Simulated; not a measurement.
# Ir4Sr2, PBE: a self-consistent calculation at fixed positions

Program: an electronic-structure code (development build), plane waves with its own PAW datasets. The cell is strained, with displaced atoms. It was generated, and needn't be a real material.

## Input

Lengths are in Å, energies in eV and positions fractional. Keys for the starting density, mixing and convergence are left out.

```yaml
crystal:
  lattice:
    - [-0.000338, 3.948808, 3.95169]
    - [3.948588, 0.000307, 3.951046]
    - [3.949031, 3.948607, -0.000136]
  atoms:
    - { symbol: Ir, position: [0.619162, 0.625541, 0.618624] }
    - { symbol: Ir, position: [0.133025, 0.622047, 0.616905] }
    - { symbol: Ir, position: [0.628127, 0.6175, 0.12452] }
    - { symbol: Ir, position: [0.610567, 0.14275, 0.626499] }
    - { symbol: Sr, position: [0.991627, 0.997778, 0.012368] }
    - { symbol: Sr, position: [0.249846, 0.250935, 0.23309] }
kpoints:
  mp_grid: { grid: [4, 4, 4], shift: [0.0, 0.0, 0.0] }
magnetization:
  spin_polarized: false
scf:
  occupations: { method: fermi_dirac }
  lower_state_search: "off"
hamiltonian:
  pseudopotentials: { kind: paw }
  xc: pbe
basis:
  ecutwfc: 420
```

## Result

- Free energy: -54830.9908 eV per cell, -9138.4985 eV per atom (its zero depends on the PAW datasets)
- Energy extrapolated to zero smearing: -54830.8896 eV per cell
- Valence electrons: 88
- k-points at the start of the run: 36
- Spin: not polarised

Electrons near each atom are the smooth valence density's integral over a sphere (radii in Å: Ir 1.40, Sr 1.40). The spheres may overlap, only waves up to 11 Å⁻¹ are summed, and the values aren't ionic charges.

| Atom | Electrons |
|---|---|
| Ir 1 | 15.85 |
| Ir 2 | 15.86 |
| Ir 3 | 15.86 |
| Ir 4 | 15.87 |
| Sr 5 | 8.16 |
| Sr 6 | 8.17 |

Long-wave Fourier components of the smooth valence density, as its integral over the cell times exp(-iG·r), in electrons:

| h k l | d, Å | Re | Im |
|---|---|---|---|
| 1 0 0 | 4.561 | -13.5 | 10.8 |
| 0 0 1 | 4.561 | -12.0 | 10.8 |
| 1 1 1 | 4.561 | -13.2 | -11.6 |
| 0 1 0 | 4.560 | -13.7 | 10.5 |
| 1 1 0 | 3.951 | 1.39 | 0.44 |
| 0 1 1 | 3.949 | 2.20 | -1.07 |
| 1 0 1 | 3.949 | 2.19 | -0.73 |
| 1 0 -1 | 2.793 | 8.19 | 2.15 |
| 2 1 1 | 2.793 | 8.27 | 0.54 |
| 1 2 1 | 2.793 | 8.32 | 2.14 |
| 0 1 -1 | 2.793 | 8.24 | -0.22 |
| 1 1 2 | 2.792 | 8.16 | -0.60 |
| 1 -1 0 | 2.792 | 8.43 | -1.28 |
| 2 1 0 | 2.383 | 14.4 | 14.0 |

This state isn't known to be the ground state.
